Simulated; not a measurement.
# Na2Ta2Ge2O10, a composed functional: a self-consistent calculation at fixed positions

Program: an electronic-structure code (development build), plane waves with its own PAW datasets. The cell is a known structure type with other elements put in, at an estimated volume, with no exact symmetry. It was generated, and needn't be a real material.

## Input

Lengths are in Å, energies in eV and positions fractional. Keys for the starting density, mixing and convergence are left out.

```yaml
crystal:
  lattice:
    - [3.45210133, 4.61981853, -0.00522119]
    - [3.47777712, -4.6395189, 0.08411581]
    - [3.07535525, 0.05834983, -6.81993421]
  atoms:
    - { symbol: Na, position: [0.316134, 0.665355, 0.251352] }
    - { symbol: Na, position: [0.678223, 0.32652, 0.74562] }
    - { symbol: Ta, position: [0.995359, 0.006128, 0.004767] }
    - { symbol: Ta, position: [0.014996, 0.996298, 0.500587] }
    - { symbol: Ge, position: [0.318855, 0.679982, 0.749809] }
    - { symbol: Ge, position: [0.685839, 0.327795, 0.240775] }
    - { symbol: O, position: [0.065627, 0.93574, 0.243772] }
    - { symbol: O, position: [0.936435, 0.063984, 0.748607] }
    - { symbol: O, position: [0.638438, 0.762312, 0.589412] }
    - { symbol: O, position: [0.238424, 0.365459, 0.919687] }
    - { symbol: O, position: [0.369766, 0.253013, 0.409937] }
    - { symbol: O, position: [0.7534, 0.63499, 0.090756] }
    - { symbol: O, position: [0.299511, 0.888934, 0.894764] }
    - { symbol: O, position: [0.101349, 0.696211, 0.61875] }
    - { symbol: O, position: [0.693969, 0.113492, 0.11213] }
    - { symbol: O, position: [0.899226, 0.304281, 0.384883] }
kpoints:
  mp_grid: { grid: [4, 4, 3], shift: [0.0, 0.5, 0.0] }
magnetization:
  spin_polarized: false
scf:
  occupations: { method: fermi_dirac }
hamiltonian:
  pseudopotentials: { kind: paw }
  xc:
    exchange: { pbe: { weight: 1.0, kappa: 0.749, mu: 0.1282 } }
    correlation: { pbe: 1.0 }
basis:
  ecutwfc: 420
```

## Result

- Free energy: -36655.0560 eV per cell, -2290.9410 eV per atom (its zero depends on the PAW datasets)
- Energy extrapolated to zero smearing: -36655.0560 eV per cell
- Valence electrons: 132
- k-points at the start of the run: 24
- Spin: not polarised

Electrons near each atom are the smooth valence density's integral over a sphere (radii in Å: Na 1.40, Ta 1.40, Ge 1.40, O 0.95). The spheres may overlap, only waves up to 11 Å⁻¹ are summed, and the values aren't ionic charges.

| Atom | Electrons |
|---|---|
| Na 1 | 8.27 |
| Na 2 | 8.25 |
| Ta 3 | 11.66 |
| Ta 4 | 11.60 |
| Ge 5 | 14.44 |
| Ge 6 | 14.66 |
| O 7 | 5.78 |
| O 8 | 5.75 |
| O 9 | 5.72 |
| O 10 | 5.71 |
| O 11 | 5.73 |
| O 12 | 5.74 |
| O 13 | 5.69 |
| O 14 | 5.74 |
| O 15 | 5.76 |
| O 16 | 5.67 |

Long-wave Fourier components of the smooth valence density, as its integral over the cell times exp(-iG·r), in electrons:

| h k l | d, Å | Re | Im |
|---|---|---|---|
| 0 0 1 | 6.854 | 1.13 | -0.71 |
| 0 1 0 | 5.268 | 9.33 | -0.16 |
| 1 0 0 | 5.205 | 12.0 | -0.52 |
| 1 0 1 | 5.052 | 12.3 | 0.64 |
| 0 1 1 | 5.031 | -13.4 | 0.10 |
| 1 -1 0 | 4.629 | -0.49 | -0.42 |
| 1 -1 1 | 3.871 | -12.9 | 0.11 |
| 1 -1 -1 | 3.802 | 11.6 | 1.34 |
| 0 1 -1 | 3.648 | 16.5 | -1.71 |
| 1 0 -1 | 3.598 | -15.4 | 0.95 |
| 1 1 1 | 3.457 | 0.68 | -0.25 |
| 1 0 2 | 3.450 | 37.0 | -1.19 |
| 0 0 2 | 3.427 | -17.6 | -2.80 |
| 0 1 2 | 3.418 | 36.2 | -1.06 |

This state isn't known to be the ground state.
